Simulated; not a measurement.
# C12Br2Au2, LDA: a self-consistent calculation at fixed positions

Program: an electronic-structure code (development build), plane waves with its own PAW datasets. The cell is a known structure type with other elements put in, at an estimated volume. It was generated, and needn't be a real material.

## Input

Lengths are in Å, energies in eV and positions fractional. Keys for the starting density, mixing and convergence are left out.

```yaml
crystal:
  lattice:
    - [4.979161, 0.0, 0.0]
    - [0.0, 5.360315, 0.0]
    - [-1.587884, 0.0, 7.882117]
  atoms:
    - { symbol: C, position: [0.353, 0.061, 0.293] }
    - { symbol: C, position: [0.647, 0.561, 0.707] }
    - { symbol: C, position: [0.807, 0.902, 0.424] }
    - { symbol: C, position: [0.193, 0.402, 0.576] }
    - { symbol: C, position: [0.724, 0.46, 0.377] }
    - { symbol: C, position: [0.276, 0.96, 0.623] }
    - { symbol: C, position: [0.291, 0.014, 0.954] }
    - { symbol: C, position: [0.709, 0.514, 0.046] }
    - { symbol: C, position: [0.182, 0.428, 0.922] }
    - { symbol: C, position: [0.818, 0.928, 0.078] }
    - { symbol: Br, position: [0.453, 0.248, 0.6721] }
    - { symbol: Br, position: [0.547, 0.748, 0.3279] }
    - { symbol: Au, position: [0.2596, 0.25, 0.0917] }
    - { symbol: Au, position: [0.7404, 0.75, 0.9083] }
    - { symbol: C, position: [0.228, 0.547, 0.228] }
    - { symbol: C, position: [0.772, 0.047, 0.772] }
kpoints:
  mp_grid: { grid: [4, 4, 3], shift: [0.5, 0.5, 0.0] }
magnetization:
  spin_polarized: false
scf:
  occupations: { method: fermi_dirac, width: 0.1086 }
  lower_state_search: "off"
hamiltonian:
  pseudopotentials: { kind: paw }
  xc: lda
basis:
  ecutwfc: 420
```

## Result

- Free energy: -33956.2215 eV per cell, -2122.2638 eV per atom (its zero depends on the PAW datasets)
- Energy extrapolated to zero smearing: -33956.0280 eV per cell
- Valence electrons: 100
- k-points at the start of the run: 12
- Spin: not polarised

Electrons near each atom are the smooth valence density's integral over a sphere (radii in Å: C 1.06, Br 1.40, Au 1.40). The spheres may overlap, only waves up to 11 Å⁻¹ are summed, and the values aren't ionic charges.

| Atom | Electrons |
|---|---|
| C 1 | 3.66 |
| C 2 | 3.66 |
| C 3 | 3.70 |
| C 4 | 3.70 |
| C 5 | 3.37 |
| C 6 | 3.37 |
| C 7 | 3.79 |
| C 8 | 3.79 |
| C 9 | 3.99 |
| C 10 | 3.99 |
| Br 11 | 7.69 |
| Br 12 | 7.69 |
| Au 13 | 19.57 |
| Au 14 | 19.57 |
| C 15 | 3.55 |
| C 16 | 3.55 |

Long-wave Fourier components of the smooth valence density, as its integral over the cell times exp(-iG·r), in electrons:

| h k l | d, Å | Re | Im |
|---|---|---|---|
| 0 0 1 | 7.882 | 24.3 | 0.00 |
| 1 0 0 | 4.881 | -11.4 | 0.00 |
| 1 0 -1 | 4.574 | 16.6 | 0.00 |
| 0 1 1 | 4.433 | -7.02 | 1.29 |
| 0 1 -1 | 4.433 | 7.02 | -1.29 |
| 0 0 2 | 3.941 | 7.89 | 0.00 |
| 1 0 1 | 3.825 | -10.0 | 0.00 |
| 1 1 0 | 3.609 | -32.3 | -0.60 |
| 1 -1 0 | 3.609 | 32.3 | -0.60 |
| 1 1 -1 | 3.479 | -18.3 | -0.23 |
| 1 -1 -1 | 3.479 | 18.3 | -0.23 |
| 1 0 -2 | 3.413 | 32.0 | 0.00 |
| 0 1 2 | 3.175 | -24.8 | 1.14 |
| 0 1 -2 | 3.175 | 24.8 | -1.14 |

This state isn't known to be the ground state.
